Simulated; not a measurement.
# N2H12B2, r2SCAN: a self-consistent calculation at fixed positions

Program: an electronic-structure code (development build), plane waves with its own PAW datasets. The cell is a crystal's, with a point defect. It was generated, and needn't be a real material.

## Input

Lengths are in Å, energies in eV and positions fractional. Keys for the starting density, mixing and convergence are left out.

```yaml
crystal:
  lattice:
    - [5.661735, -0.05172, -0.044152]
    - [-0.04685, 5.026221, 0.037576]
    - [-0.040804, 0.038337, 5.035081]
  atoms:
    - { symbol: "N", position: [0.010467, 0.219186, 0.337047] }
    - { symbol: H, position: [0.495849, 0.773766, 0.804794] }
    - { symbol: "N", position: [0.01026, 0.448885, 0.340051] }
    - { symbol: H, position: [0.510257, 0.555294, 0.830011] }
    - { symbol: H, position: [0.145523, 0.141368, 0.402096] }
    - { symbol: H, position: [0.346637, 0.856403, 0.88297] }
    - { symbol: H, position: [0.872278, 0.154738, 0.400894] }
    - { symbol: H, position: [0.635773, 0.850269, 0.886398] }
    - { symbol: B, position: [0.010559, 0.190274, 0.997875] }
    - { symbol: B, position: [0.50169, 0.826767, 0.509595] }
    - { symbol: H, position: [0.99323, 0.969858, 0.929705] }
    - { symbol: H, position: [0.513446, 0.02991, 0.450479] }
    - { symbol: H, position: [0.193707, 0.26527, 0.90408] }
    - { symbol: H, position: [0.328216, 0.723064, 0.41235] }
    - { symbol: H, position: [0.835142, 0.247549, 0.904804] }
    - { symbol: H, position: [0.692381, 0.749806, 0.394292] }
kpoints:
  mp_grid: { grid: [3, 4, 4], shift: [0.5, 0.5, 0.5] }
magnetization:
  spin_polarized: false
scf:
  occupations: { method: fermi_dirac }
  lower_state_search: "off"
hamiltonian:
  pseudopotentials: { kind: paw }
  xc: r2scan
total_charge: 1
basis:
  ecutwfc: 500
```

## Result

- Free energy: -1258.4323 eV per cell, -78.6520 eV per atom (its zero depends on the PAW datasets)
- Energy extrapolated to zero smearing: -1258.3434 eV per cell
- Valence electrons: 27
- k-points at the start of the run: 24
- Spin: not polarised

Electrons near each atom are the smooth valence density's integral over a sphere (radii in Å: N 1.02, H 0.66, B 1.15). The spheres may overlap, only waves up to 11 Å⁻¹ are summed, and the values aren't ionic charges.

| Atom | Electrons |
|---|---|
| N 1 | 6.37 |
| H 2 | 0.79 |
| N 3 | 5.37 |
| H 4 | 0.50 |
| H 5 | 1.15 |
| H 6 | 0.52 |
| H 7 | 1.19 |
| H 8 | 0.50 |
| B 9 | 3.53 |
| B 10 | 3.26 |
| H 11 | 0.76 |
| H 12 | 0.89 |
| H 13 | 0.77 |
| H 14 | 0.73 |
| H 15 | 0.83 |
| H 16 | 0.67 |

Long-wave Fourier components of the smooth valence density, as its integral over the cell times exp(-iG·r), in electrons:

| h k l | d, Å | Re | Im |
|---|---|---|---|
| 1 0 0 | 5.660 | 7.23 | -0.73 |
| 0 0 1 | 5.034 | -3.95 | -5.37 |
| 0 1 0 | 5.025 | 1.15 | -4.53 |
| 1 -1 0 | 3.792 | -1.94 | 11.4 |
| 1 0 -1 | 3.791 | 0.67 | 7.44 |
| 1 0 1 | 3.733 | 0.13 | -7.30 |
| 1 1 0 | 3.724 | -2.90 | -10.9 |
| 0 1 1 | 3.583 | -3.32 | 1.11 |
| 0 1 -1 | 3.530 | 5.44 | -3.20 |
| 1 -1 -1 | 3.061 | 0.24 | -4.14 |
| 1 -1 1 | 2.998 | 6.07 | -0.12 |
| 1 1 1 | 2.995 | 0.80 | 4.28 |
| 1 1 -1 | 2.993 | 5.73 | -0.95 |
| 2 0 0 | 2.830 | 8.87 | -0.77 |

This state isn't known to be the ground state.
